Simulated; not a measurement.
# O2LiCr, r2SCAN: a self-consistent calculation at fixed positions

Program: an electronic-structure code (development build), plane waves with its own PAW datasets. The cell is a slab in vacuum. It was generated, and needn't be a real material.

## Input

Lengths are in Å, energies in eV and positions fractional. Keys for the starting density, mixing and convergence are left out.

```yaml
crystal:
  lattice:
    - [2.871112, 0.0, 0.0]
    - [-1.608685, 4.943099, 0.0]
    - [0.0, 0.0, 18.84561546]
  atoms:
    - { symbol: O, position: [0.394213, 0.678182, 0.48961116] }
    - { symbol: O, position: [0.181108, 0.199408, 0.54896671] }
    - { symbol: Li, position: [0.016346, 0.973672, 0.45103329] }
    - { symbol: Cr, position: [0.768019, 0.428938, 0.52132227] }
kpoints:
  mp_grid: { grid: [7, 4, 1], shift: [0.0, 0.0, 0.0] }
magnetization:
  spin_polarized: false
scf:
  occupations: { method: fermi_dirac }
  lower_state_search: "off"
hamiltonian:
  pseudopotentials: { kind: paw }
  xc: r2scan
efield:
  axis: 3
  dipole_correction: true
basis:
  ecutwfc: 500
```

## Result

- Free energy: -4724.2747 eV per cell, -1181.0687 eV per atom (its zero depends on the PAW datasets)
- Energy extrapolated to zero smearing: -4724.2235 eV per cell
- Valence electrons: 29
- k-points at the start of the run: 15
- Spin: not polarised

Electrons near each atom are the smooth valence density's integral over a sphere (radii in Å: O 0.95, Li 1.40, Cr 1.40). The spheres may overlap, only waves up to 11 Å⁻¹ are summed, and the values aren't ionic charges.

| Atom | Electrons |
|---|---|
| O 1 | 5.63 |
| O 2 | 5.63 |
| Li 3 | 2.68 |
| Cr 4 | 13.86 |

Long-wave Fourier components of the smooth valence density, as the integral over the cell of the density times exp(-iG·r), in electrons:

| h k l | d, Å | Re | Im |
|---|---|---|---|
| 0 0 1 | 18.846 | -28.1 | 2.45 |
| 0 0 2 | 9.423 | 25.7 | -4.62 |
| 0 0 3 | 6.282 | -22.0 | 6.27 |
| 0 1 0 | 4.943 | -8.95 | -4.92 |
| 0 1 1 | 4.781 | 11.6 | 3.34 |
| 0 1 -1 | 4.781 | 6.29 | 5.86 |
| 0 0 4 | 4.711 | 17.7 | -7.29 |
| 0 1 2 | 4.377 | -13.8 | -1.27 |
| 0 1 -2 | 4.377 | -3.88 | -6.14 |
| 0 1 3 | 3.885 | 15.5 | -1.06 |
| 0 1 -3 | 3.885 | 1.96 | 5.87 |
| 0 0 5 | 3.769 | -13.3 | 7.66 |
| 0 1 4 | 3.410 | -16.4 | 3.37 |
| 0 1 -4 | 3.410 | -0.63 | -5.22 |

This state isn't known to be the ground state. Spin polarisation was switched off, and a magnetic state may lie much lower.
